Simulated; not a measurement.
# Sn4Ge2Ga2N2, r2SCAN: a self-consistent calculation at fixed positions

Program: an electronic-structure code (development build), plane waves with its own PAW datasets. The cell is a known structure type with other elements put in, then strained and with its atoms displaced. It was generated, and needn't be a real material.

## Input

Lengths are in Å, energies in eV and positions fractional. Keys for the starting density, mixing and convergence are left out.

```yaml
crystal:
  lattice:
    - [6.721042, -0.004632, -0.097634]
    - [-0.00269, 3.926127, -0.104062]
    - [-2.91166, -0.215923, 8.204059]
  atoms:
    - { symbol: Sn, position: [0.800804, 0.256472, 0.052392] }
    - { symbol: Sn, position: [0.168292, 0.765081, 0.978791] }
    - { symbol: Sn, position: [0.785511, 0.275251, 0.598885] }
    - { symbol: Sn, position: [0.174824, 0.78943, 0.373122] }
    - { symbol: Ge, position: [0.359334, 0.278973, 0.718828] }
    - { symbol: Ge, position: [0.669823, 0.724934, 0.299491] }
    - { symbol: Ga, position: [0.45965, 0.249387, 0.24041] }
    - { symbol: Ga, position: [0.517853, 0.784855, 0.751188] }
    - { symbol: "N", position: [0.148704, 0.237833, 0.166939] }
    - { symbol: "N", position: [0.838541, 0.729629, 0.814291] }
kpoints:
  mp_grid: { grid: [3, 5, 3], shift: [0.5, 0.0, 0.0] }
magnetization:
  spin_polarized: false
scf:
  occupations: { method: gaussian, width: 0.0419 }
  lower_state_search: "off"
hamiltonian:
  pseudopotentials: { kind: paw }
  xc: r2scan
basis:
  ecutwfc: 500
```

## Result

- Free energy: -41104.7029 eV per cell, -4110.4703 eV per atom (its zero depends on the PAW datasets)
- Energy extrapolated to zero smearing: -41104.7020 eV per cell
- Valence electrons: 120
- k-points at the start of the run: 23
- Spin: not polarised

Electrons near each atom are the smooth valence density's integral over a sphere (radii in Å: Sn 1.40, Ge 1.40, Ga 1.40, N 1.02). The spheres may overlap, only waves up to 11 Å⁻¹ are summed, and the values aren't ionic charges.

| Atom | Electrons |
|---|---|
| Sn 1 | 12.11 |
| Sn 2 | 12.14 |
| Sn 3 | 12.02 |
| Sn 4 | 12.01 |
| Ge 5 | 13.16 |
| Ge 6 | 13.01 |
| Ga 7 | 12.39 |
| Ga 8 | 12.47 |
| N 9 | 4.77 |
| N 10 | 4.68 |

Long-wave Fourier components of the smooth valence density, as its integral over the cell times exp(-iG·r), in electrons:

| h k l | d, Å | Re | Im |
|---|---|---|---|
| 0 0 1 | 8.152 | 3.88 | -3.41 |
| 1 0 0 | 6.300 | -14.2 | 1.86 |
| 1 0 -1 | 6.123 | 8.54 | 1.68 |
| 1 0 1 | 4.311 | 7.58 | -7.81 |
| 1 0 -2 | 4.144 | 25.0 | 1.24 |
| 0 0 2 | 4.076 | -24.5 | -2.37 |
| 0 1 0 | 3.922 | -0.29 | -0.41 |
| 0 1 -1 | 3.610 | -0.55 | 0.58 |
| 0 1 1 | 3.463 | 2.34 | -1.59 |
| 1 -1 0 | 3.359 | -5.28 | -9.49 |
| 2 0 -1 | 3.358 | 22.6 | -4.53 |
| 1 1 -1 | 3.335 | 1.22 | 5.29 |
| 1 1 0 | 3.301 | 6.62 | 0.06 |
| 1 -1 -1 | 3.272 | 4.33 | 2.80 |

This state isn't known to be the ground state.
